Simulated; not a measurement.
# Co8V4Ga4, PBE +U: a self-consistent calculation at fixed positions

Program: an electronic-structure code (development build), plane waves with its own PAW datasets. The cell is a slab in vacuum. It was generated, and needn't be a real material.

## Input

Lengths are in Å, energies in eV and positions fractional. Keys for the starting density, mixing and convergence are left out.

```yaml
crystal:
  lattice:
    - [4.062742, 0.0, 0.0]
    - [-0.025036, 3.997723, 0.0]
    - [0.0, 0.0, 22.28896]
  atoms:
    - { symbol: Co, position: [0.632676, 0.877409, 0.097845] }
    - { symbol: Co, position: [0.1884, 0.380432, 0.223294] }
    - { symbol: Co, position: [0.641953, 0.886922, 0.355323] }
    - { symbol: Co, position: [0.134816, 0.384996, 0.485805] }
    - { symbol: Co, position: [0.110821, 0.366363, 0.098325] }
    - { symbol: Co, position: [0.636621, 0.854263, 0.224626] }
    - { symbol: Co, position: [0.153638, 0.417468, 0.349009] }
    - { symbol: Co, position: [0.64945, 0.921193, 0.476811] }
    - { symbol: V, position: [0.578554, 0.421436, 0.030672] }
    - { symbol: V, position: [0.145771, 0.883599, 0.156184] }
    - { symbol: V, position: [0.615236, 0.399377, 0.288691] }
    - { symbol: V, position: [0.136827, 0.900991, 0.417958] }
    - { symbol: Ga, position: [0.146826, 0.904856, 0.026718] }
    - { symbol: Ga, position: [0.640753, 0.380458, 0.160598] }
    - { symbol: Ga, position: [0.128244, 0.908025, 0.289734] }
    - { symbol: Ga, position: [0.646577, 0.390582, 0.413924] }
kpoints:
  mp_grid: { grid: [5, 5, 1], shift: [0.5, 0.5, 0.0] }
magnetization:
  spin_polarized: false
scf:
  occupations: { method: fermi_dirac, width: 0.0123 }
  lower_state_search: "off"
hamiltonian:
  pseudopotentials: { kind: paw }
  xc: pbe
  hubbard:
    projectors: all-electron-ortho-atomic
    sites:
      - { species: Co, l: d, u: 6.07, j: 0.96 }
      - { species: V, l: d, u: 2.23, j: 0.56 }
basis:
  ecutwfc: 420
```

## Result

- Free energy: -67749.8843 eV per cell, -4234.3678 eV per atom (its zero depends on the PAW datasets)
- Energy extrapolated to zero smearing: -67749.8785 eV per cell
- Valence electrons: 240
- k-points at the start of the run: 13
- Spin: not polarised

Electrons near each atom are the smooth valence density's integral over a sphere (radii in Å: Co 1.39, V 1.40, Ga 1.40). The spheres may overlap, only waves up to 11 Å⁻¹ are summed, and the values aren't ionic charges.

| Atom | Electrons |
|---|---|
| Co 1 | 17.16 |
| Co 2 | 17.23 |
| Co 3 | 17.20 |
| Co 4 | 16.43 |
| Co 5 | 17.15 |
| Co 6 | 17.16 |
| Co 7 | 17.20 |
| Co 8 | 16.64 |
| V 9 | 12.02 |
| V 10 | 12.45 |
| V 11 | 12.54 |
| V 12 | 12.37 |
| Ga 13 | 12.13 |
| Ga 14 | 12.65 |
| Ga 15 | 12.57 |
| Ga 16 | 12.54 |

Eigenvalues of the Hubbard occupation matrices (for one spin):

- Co 1 3d: 0.74 0.78 0.83 0.84 0.87
- Co 2 3d: 0.72 0.77 0.84 0.86 0.87
- Co 3 3d: 0.73 0.76 0.85 0.86 0.87
- Co 4 3d: 0.61 0.64 0.90 0.93 0.94
- Co 5 3d: 0.74 0.77 0.83 0.84 0.86
- Co 6 3d: 0.73 0.77 0.85 0.86 0.86
- Co 7 3d: 0.74 0.82 0.83 0.84 0.86
- Co 8 3d: 0.58 0.71 0.90 0.91 0.94
- V 9 3d: 0.16 0.23 0.30 0.60 0.62
- V 10 3d: 0.21 0.24 0.45 0.48 0.53
- V 11 3d: 0.23 0.25 0.46 0.48 0.51
- V 12 3d: 0.24 0.27 0.41 0.48 0.52

Long-wave Fourier components of the smooth valence density, as its integral over the cell times exp(-iG·r), in electrons:

| h k l | d, Å | Re | Im |
|---|---|---|---|
| 0 0 1 | 22.289 | -9.88 | -148 |
| 0 0 2 | 11.145 | 5.88 | -0.54 |
| 0 0 3 | 7.430 | -10.6 | -47.2 |
| 0 0 4 | 5.572 | 4.54 | -1.01 |
| 0 0 5 | 4.458 | -13.1 | -22.4 |
| 1 0 0 | 4.063 | -5.44 | -4.53 |
| 0 1 0 | 3.998 | -0.34 | 0.23 |
| 1 0 1 | 3.997 | -4.62 | 1.34 |
| 1 0 -1 | 3.997 | -0.24 | -9.58 |
| 0 1 1 | 3.935 | 0.53 | 4.55 |
| 0 1 -1 | 3.935 | -2.87 | 0.42 |
| 1 0 2 | 3.817 | 2.07 | 0.86 |
| 1 0 -2 | 3.817 | 5.97 | 1.40 |
| 0 1 2 | 3.763 | 2.81 | -1.38 |

This state isn't known to be the ground state.
